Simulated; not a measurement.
# AlLi, PBE0: a self-consistent calculation at fixed positions

Program: an electronic-structure code (development build), plane waves with its own PAW datasets. The cell is a crystal's, with a point defect. It was generated, and needn't be a real material.

## Input

Lengths are in Å, energies in eV and positions fractional. Keys for the starting density, mixing and convergence are left out.

```yaml
crystal:
  lattice:
    - [0.003837, 2.989525, 3.115429]
    - [2.933096, 0.009795, 3.109471]
    - [2.968717, 3.019188, -0.025826]
  atoms:
    - { symbol: Al, position: [0.041749, 0.024738, 0.972938] }
    - { symbol: Li, position: [0.481652, 0.477888, 0.541196] }
kpoints:
  mp_grid: { grid: [3, 3, 3], shift: [0, 0, 0] }
magnetization:
  spin_polarized: false
scf:
  occupations: { method: fermi_dirac }
hamiltonian:
  pseudopotentials: { kind: paw }
  xc: pbe0
basis:
  ecutwfc: 420
```

## Result

The hybrid ran on the mesh above. Its free energy and density were then corrected to a 5×5×5 mesh, by adding the change that a PBE run showed between the two meshes.

- Free energy: -741.4950 eV per cell, -370.7475 eV per atom (its zero depends on the PAW datasets)
- Valence electrons: 6
- k-points at the start of the run: 14
- Spin: not polarised

Electrons near each atom are the smooth valence density's integral over a sphere (radii in Å: Al 1.40, Li 1.40). The spheres may overlap, only waves up to 11 Å⁻¹ are summed, and the values aren't ionic charges.

| Atom | Electrons |
|---|---|
| Al 1 | 1.59 |
| Li 2 | 2.48 |

Long-wave Fourier components of the smooth valence density, as the integral over the cell of the density times exp(-iG·r), in electrons:

| h k l | d, Å | Re | Im |
|---|---|---|---|
| 0 0 1 | 3.525 | -1.13 | 0.65 |
| 1 1 1 | 3.486 | -1.26 | -0.17 |
| 1 0 0 | 3.478 | -1.26 | -0.42 |
| 0 1 0 | 3.469 | -1.15 | -0.41 |
| 1 1 0 | 3.125 | 2.17 | 0.27 |
| 1 0 1 | 2.999 | 2.13 | -0.29 |
| 0 1 1 | 2.949 | 2.02 | -0.19 |
| 0 1 -1 | 2.171 | 1.43 | 0.59 |
| 2 1 1 | 2.157 | 1.51 | 0.18 |
| 1 0 -1 | 2.156 | 1.40 | 0.57 |
| 1 2 1 | 2.134 | 1.50 | 0.21 |
| 1 1 2 | 2.117 | 1.44 | -0.39 |
| 1 -1 0 | 2.089 | 1.49 | -0.03 |
| 1 1 -1 | 1.878 | -1.34 | -0.67 |

This state isn't known to be the ground state.
